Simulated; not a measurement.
# Al4, a composed functional: a self-consistent calculation at fixed positions

Program: an electronic-structure code (development build), plane waves with its own PAW datasets. The cell is a known structure type with other elements put in, then strained and with its atoms displaced. It was generated, and needn't be a real material.

## Input

Lengths are in Å, energies in eV and positions fractional. Keys for the starting density, mixing and convergence are left out.

```yaml
crystal:
  lattice:
    - [-3.159817, -0.008362, -0.002292]
    - [-0.011065, -4.169942, 0.003463]
    - [1.583544, 3.1e-05, 4.975045]
  atoms:
    - { symbol: Al, position: [0.074391, 0.917445, 0.199784] }
    - { symbol: Al, position: [0.587347, 0.564768, 0.201312] }
    - { symbol: Al, position: [0.888263, 0.09594, 0.80989] }
    - { symbol: Al, position: [0.408703, 0.418951, 0.802545] }
kpoints:
  mp_grid: { grid: [4, 3, 2], shift: [0, 0, 0] }
magnetization:
  spin_polarized: false
scf:
  occupations: { method: gaussian, width: 0.2823 }
hamiltonian:
  pseudopotentials: { kind: paw }
  xc:
    exchange: hjs_pbesol
    correlation: pbesol
    exx: { coeff: 0.312, omega: 0.267 }
basis:
  ecutwfc: 420
```

## Result

The hybrid ran on the mesh above. Its free energy and density were then corrected to a 6×4×4 mesh, by adding the change that a PBEsol run showed between the two meshes.

- Free energy: -2110.2069 eV per cell, -527.5517 eV per atom (its zero depends on the PAW datasets)
- Valence electrons: 12
- k-points at the start of the run: 14
- Spin: not polarised

Electrons near each atom are the smooth valence density's integral over a sphere (radii in Å: Al 1.40). The spheres may overlap, only waves up to 11 Å⁻¹ are summed, and the values aren't ionic charges.

| Atom | Electrons |
|---|---|
| Al 1 | 2.67 |
| Al 2 | 2.67 |
| Al 3 | 2.77 |
| Al 4 | 2.77 |

Long-wave Fourier components of the smooth valence density, as its integral over the cell times exp(-iG·r), in electrons:

| h k l | d, Å | Re | Im |
|---|---|---|---|
| 0 0 1 | 4.974 | 2.35 | -0.04 |
| 0 1 0 | 4.170 | -0.13 | -0.22 |
| 0 1 1 | 3.198 | 1.47 | -0.08 |
| 0 1 -1 | 3.193 | -1.44 | -0.06 |
| 1 0 -1 | 3.013 | 0.03 | 0.13 |
| 1 0 0 | 3.010 | -0.03 | 0.12 |
| 0 0 2 | 2.487 | -0.20 | 0.01 |
| 1 1 -1 | 2.447 | 0.23 | 0.01 |
| 1 1 0 | 2.447 | 0.24 | 0.02 |
| 1 -1 -1 | 2.437 | 0.17 | 0.06 |
| 1 -1 0 | 2.434 | 0.19 | -0.03 |
| 0 1 2 | 2.138 | -0.06 | -0.02 |
| 0 1 -2 | 2.134 | 0.07 | 0.01 |
| 0 2 0 | 2.085 | -0.48 | -0.01 |

This state isn't known to be the ground state.
